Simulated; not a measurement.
# La3NWAg2Se4Al2, r2SCAN: a self-consistent calculation at fixed positions

Program: an electronic-structure code (development build), plane waves with its own PAW datasets. The cell is a stack of two films. It was generated, and needn't be a real material.

## Input

Lengths are in Å, energies in eV and positions fractional. Keys for the starting density, mixing and convergence are left out.

```yaml
crystal:
  lattice:
    - [6.467763, -0.003332, 0.006815]
    - [0.002803, -5.436039, -0.00027]
    - [0.010188, 0.00048, 9.608369]
  atoms:
    - { symbol: La, position: [0.707676, 0.481877, 0.091447] }
    - { symbol: La, position: [0.44903, 0.007538, 0.265629] }
    - { symbol: La, position: [0.949327, 1.0e-05, 0.269924] }
    - { symbol: "N", position: [0.709032, 0.015868, 0.087233] }
    - { symbol: W, position: [0.18287, 0.496901, 0.088565] }
    - { symbol: Ag, position: [0.916924, 0.008551, 0.609603] }
    - { symbol: Ag, position: [0.42864, 0.016966, 0.8826] }
    - { symbol: Se, position: [0.196852, 0.24376, 0.465352] }
    - { symbol: Se, position: [0.182952, 0.735263, 0.735323] }
    - { symbol: Se, position: [0.64606, 0.764027, 0.471183] }
    - { symbol: Se, position: [0.669308, 0.273932, 0.737023] }
    - { symbol: Al, position: [0.434054, 0.502187, 0.589692] }
    - { symbol: Al, position: [0.943809, 0.515956, 0.870178] }
kpoints:
  mp_grid: { grid: [3, 4, 2], shift: [0.5, 0.0, 0.0] }
magnetization:
  spin_polarized: false
scf:
  occupations: { method: fermi_dirac, width: 0.1063 }
  lower_state_search: "off"
hamiltonian:
  pseudopotentials: { kind: paw }
  xc: r2scan
basis:
  ecutwfc: 500
```

## Result

- Free energy: -67777.5184 eV per cell, -5213.6553 eV per atom (its zero depends on the PAW datasets)
- Energy extrapolated to zero smearing: -67777.3684 eV per cell
- Valence electrons: 160
- k-points at the start of the run: 14
- Spin: not polarised

Electrons near each atom are the smooth valence density's integral over a sphere (radii in Å: La 1.40, N 1.02, W 1.40, Ag 1.40, Se 1.40, Al 1.40). The spheres may overlap, only waves up to 11 Å⁻¹ are summed, and the values aren't ionic charges.

| Atom | Electrons |
|---|---|
| La 1 | 8.34 |
| La 2 | 8.42 |
| La 3 | 8.37 |
| N 4 | 4.72 |
| W 5 | 12.12 |
| Ag 6 | 18.19 |
| Ag 7 | 17.98 |
| Se 8 | 15.26 |
| Se 9 | 15.22 |
| Se 10 | 15.34 |
| Se 11 | 15.24 |
| Al 12 | 2.24 |
| Al 13 | 2.25 |

Long-wave Fourier components of the smooth valence density, as its integral over the cell times exp(-iG·r), in electrons:

| h k l | d, Å | Re | Im |
|---|---|---|---|
| 0 0 1 | 9.608 | -12.3 | 17.2 |
| 1 0 0 | 6.468 | -4.06 | -0.03 |
| 0 1 0 | 5.436 | 29.0 | -4.38 |
| 1 0 1 | 5.371 | -14.5 | -9.11 |
| 1 0 -1 | 5.360 | -14.5 | -5.43 |
| 0 0 2 | 4.804 | -0.45 | -10.8 |
| 0 1 -1 | 4.731 | -14.1 | -10.4 |
| 0 1 1 | 4.731 | -14.4 | 6.57 |
| 1 1 0 | 4.163 | -3.45 | 8.64 |
| 1 -1 0 | 4.159 | -5.21 | 7.28 |
| 1 0 2 | 3.861 | 14.1 | -25.5 |
| 1 0 -2 | 3.853 | -15.7 | 25.8 |
| 1 1 1 | 3.822 | -13.7 | 34.1 |
| 1 -1 1 | 3.819 | -25.2 | -41.9 |

This state isn't known to be the ground state.
